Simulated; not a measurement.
# Lu3KGa2Fe3, r2SCAN +U: a self-consistent calculation at fixed positions

Program: an electronic-structure code (development build), plane waves with its own PAW datasets. The cell is a known structure type with other elements put in, then strained and with its atoms displaced. It was generated, and needn't be a real material.

## Input

Lengths are in Å, energies in eV and positions fractional. Keys for the starting density, mixing and convergence are left out.

```yaml
crystal:
  lattice:
    - [3.504882, 6.128907, 0.029227]
    - [-3.496908, 6.124303, -0.02581]
    - [0.033587, 0.001204, 4.326212]
  atoms:
    - { symbol: Lu, position: [0.558615, 0.456099, 0.502091] }
    - { symbol: Lu, position: [0.427903, 0.009293, 0.507321] }
    - { symbol: Lu, position: [0.977182, 0.562693, 0.49735] }
    - { symbol: K, position: [0.982144, 0.013785, 0.50077] }
    - { symbol: Ga, position: [0.331979, 0.31483, 0.995943] }
    - { symbol: Ga, position: [0.657017, 0.670762, 0.999615] }
    - { symbol: Fe, position: [0.235603, 0.766401, 0.964568] }
    - { symbol: Fe, position: [0.742156, 0.011228, 0.990757] }
    - { symbol: Fe, position: [0.987536, 0.246575, 0.000825] }
kpoints:
  mp_grid: { grid: [3, 3, 4], shift: [0.0, 0.0, 0.5] }
magnetization:
  spin_polarized: false
scf:
  occupations: { method: fermi_dirac }
  lower_state_search: "off"
hamiltonian:
  pseudopotentials: { kind: paw }
  xc: r2scan
  hubbard:
    projectors: all-electron-ortho-atomic
    sites: [{ species: Ga, l: d, u_eff: 3.39 }]
basis:
  ecutwfc: 500
```

## Result

- Free energy: -66804.9728 eV per cell, -7422.7748 eV per atom (its zero depends on the PAW datasets)
- Energy extrapolated to zero smearing: -66804.6957 eV per cell
- Valence electrons: 158
- k-points at the start of the run: 18
- Spin: not polarised

Electrons near each atom are the smooth valence density's integral over a sphere (radii in Å: Lu 1.40, K 1.40, Ga 1.40, Fe 1.40). The spheres may overlap, only waves up to 11 Å⁻¹ are summed, and the values aren't ionic charges.

| Atom | Electrons |
|---|---|
| Lu 1 | 22.79 |
| Lu 2 | 22.81 |
| Lu 3 | 22.79 |
| K 4 | 8.18 |
| Ga 5 | 12.13 |
| Ga 6 | 12.19 |
| Fe 7 | 15.32 |
| Fe 8 | 15.36 |
| Fe 9 | 15.38 |

Eigenvalues of the Hubbard occupation matrices (for one spin):

- Ga 5 3d: 1.00 1.00 1.00 1.00 1.00
- Ga 6 3d: 1.00 1.00 1.00 1.00 1.00

Long-wave Fourier components of the smooth valence density, as its integral over the cell times exp(-iG·r), in electrons:

| h k l | d, Å | Re | Im |
|---|---|---|---|
| 1 1 0 | 6.127 | -8.73 | -6.09 |
| 1 0 0 | 6.082 | -8.43 | 3.08 |
| 0 1 0 | 6.075 | -6.16 | -1.03 |
| 0 0 1 | 4.326 | -5.73 | 4.93 |
| 1 0 1 | 3.548 | 15.2 | -2.20 |
| 0 1 -1 | 3.546 | 18.6 | -4.00 |
| 1 1 1 | 3.535 | 13.5 | 5.55 |
| 1 1 -1 | 3.533 | 14.6 | 0.79 |
| 2 1 0 | 3.530 | -6.93 | 2.13 |
| 1 2 0 | 3.526 | -5.68 | 4.79 |
| 1 0 -1 | 3.502 | 10.0 | 0.36 |
| 0 1 1 | 3.502 | 13.8 | -0.32 |
| 1 -1 0 | 3.501 | -6.61 | -6.42 |
| 2 2 0 | 3.063 | 30.6 | -2.30 |

This state isn't known to be the ground state.
